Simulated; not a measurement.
# Ag4Na2, PBE: a self-consistent calculation at fixed positions

Program: an electronic-structure code (development build), plane waves with its own PAW datasets. The cell matches entry 1509675 of the Crystallography Open Database, at 0.992 times its volume per atom.

## Input

Lengths are in Å, energies in eV and positions fractional. Keys for the starting density, mixing and convergence are left out.

```yaml
crystal:
  lattice:
    - [0.0, 3.950377, 3.950377]
    - [3.950377, 0.0, 3.950377]
    - [3.950377, 3.950377, 0.0]
  atoms:
    - { symbol: Ag, position: [0.625, 0.625, 0.625] }
    - { symbol: Ag, position: [0.125, 0.625, 0.625] }
    - { symbol: Ag, position: [0.625, 0.625, 0.125] }
    - { symbol: Ag, position: [0.625, 0.125, 0.625] }
    - { symbol: Na, position: [0.0, 0.0, 0.0] }
    - { symbol: Na, position: [0.25, 0.25, 0.25] }
kpoints:
  mp_grid: { grid: [4, 4, 4], shift: [0.0, 0.0, 0.0] }
magnetization:
  spin_polarized: false
scf:
  occupations: { method: fermi_dirac }
  lower_state_search: "off"
hamiltonian:
  pseudopotentials: { kind: paw }
  xc: pbe
basis:
  ecutwfc: 420
```

## Result

- Free energy: -33335.6375 eV per cell, -5555.9396 eV per atom (its zero depends on the PAW datasets)
- Energy extrapolated to zero smearing: -33335.5902 eV per cell
- Valence electrons: 94
- k-points at the start of the run: 8
- Spin: not polarised

Electrons near each atom are the smooth valence density's integral over a sphere (radii in Å: Ag 1.40, Na 1.40). The spheres may overlap, only waves up to 11 Å⁻¹ are summed, and the values aren't ionic charges.

| Atom | Electrons |
|---|---|
| Ag 1 | 18.10 |
| Ag 2 | 18.10 |
| Ag 3 | 18.10 |
| Ag 4 | 18.10 |
| Na 5 | 8.29 |
| Na 6 | 8.29 |

Long-wave Fourier components of the smooth valence density, as its integral over the cell times exp(-iG·r), in electrons:

| h k l | d, Å | Re | Im |
|---|---|---|---|
| 0 1 0 | 4.561 | -14.6 | 14.6 |
| 1 0 0 | 4.561 | -14.6 | 14.6 |
| 0 0 1 | 4.561 | -14.6 | 14.6 |
| 1 1 1 | 4.561 | -14.6 | -14.6 |
| 1 -1 0 | 2.793 | 12.9 | 0.00 |
| 0 1 -1 | 2.793 | 12.9 | 0.00 |
| 1 0 -1 | 2.793 | 12.9 | 0.00 |
| 1 2 1 | 2.793 | 12.9 | 0.00 |
| 2 1 1 | 2.793 | 12.9 | 0.00 |
| 1 1 2 | 2.793 | 12.9 | 0.00 |
| 0 2 1 | 2.382 | 20.5 | 20.5 |
| 1 -1 1 | 2.382 | 20.5 | -20.5 |
| 1 -1 -1 | 2.382 | 20.5 | 20.5 |
| 2 0 1 | 2.382 | 20.5 | 20.5 |

This state isn't known to be the ground state.
